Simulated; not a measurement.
# YSb2Br6, a composed functional: a self-consistent calculation at fixed positions

Program: an electronic-structure code (development build), plane waves with its own PAW datasets. The cell is a known structure type with other elements put in, at an estimated volume. It was generated, and needn't be a real material.

## Input

Lengths are in Å, energies in eV and positions fractional. Keys for the starting density, mixing and convergence are left out.

```yaml
crystal:
  lattice:
    - [6.936336, 0.0, 0.0]
    - [-3.468161, 6.00704, 0.0]
    - [0.0, 0.0, 6.211953]
  atoms:
    - { symbol: "Y", position: [0.0, 0.0, 0.0] }
    - { symbol: Sb, position: [0.33333, 0.66667, 0.5] }
    - { symbol: Sb, position: [0.66667, 0.33333, 0.5] }
    - { symbol: Br, position: [0.3565, 0.0, 0.2677] }
    - { symbol: Br, position: [0.0, 0.3565, 0.2677] }
    - { symbol: Br, position: [0.6435, 0.6435, 0.2677] }
    - { symbol: Br, position: [0.0, 0.6435, 0.7323] }
    - { symbol: Br, position: [0.6435, 0.0, 0.7323] }
    - { symbol: Br, position: [0.3565, 0.3565, 0.7323] }
kpoints:
  mp_grid: { grid: [3, 3, 3], shift: [0.0, 0.0, 0.0] }
magnetization:
  spin_polarized: false
scf:
  occupations: { method: cold, width: 0.0326 }
  lower_state_search: "off"
hamiltonian:
  pseudopotentials: { kind: paw }
  xc: { exchange: pbe, correlation: lyp }
basis:
  ecutwfc: 420
```

## Result

- Free energy: -33508.3501 eV per cell, -3723.1500 eV per atom (its zero depends on the PAW datasets)
- Energy extrapolated to zero smearing: -33508.3509 eV per cell
- Valence electrons: 83
- k-points at the start of the run: 7
- Spin: not polarised

Electrons near each atom are the smooth valence density's integral over a sphere (radii in Å: Y 1.40, Sb 1.40, Br 1.40). The spheres may overlap, only waves up to 11 Å⁻¹ are summed, and the values aren't ionic charges.

| Atom | Electrons |
|---|---|
| Y 1 | 8.80 |
| Sb 2 | 13.21 |
| Sb 3 | 13.21 |
| Br 4 | 6.20 |
| Br 5 | 6.20 |
| Br 6 | 6.20 |
| Br 7 | 6.20 |
| Br 8 | 6.20 |
| Br 9 | 6.20 |

Long-wave Fourier components of the smooth valence density, as its integral over the cell times exp(-iG·r), in electrons:

| h k l | d, Å | Re | Im |
|---|---|---|---|
| 0 0 1 | 6.212 | -20.6 | 0.00 |
| 1 0 0 | 6.007 | -6.80 | 0.00 |
| 1 -1 0 | 6.007 | -6.80 | 0.00 |
| 0 1 0 | 6.007 | -6.80 | 0.00 |
| 0 1 1 | 4.318 | 18.6 | 0.00 |
| 0 1 -1 | 4.318 | 18.6 | 0.00 |
| 1 0 1 | 4.318 | 18.6 | 0.00 |
| 1 0 -1 | 4.318 | 18.6 | 0.00 |
| 1 -1 1 | 4.318 | 18.6 | 0.00 |
| 1 -1 -1 | 4.318 | 18.6 | 0.00 |
| 2 -1 0 | 3.468 | 15.2 | 0.00 |
| 1 1 0 | 3.468 | 15.2 | 0.00 |
| 1 -2 0 | 3.468 | 15.2 | 0.00 |
| 0 0 2 | 3.106 | 5.79 | 0.00 |

This state isn't known to be the ground state.
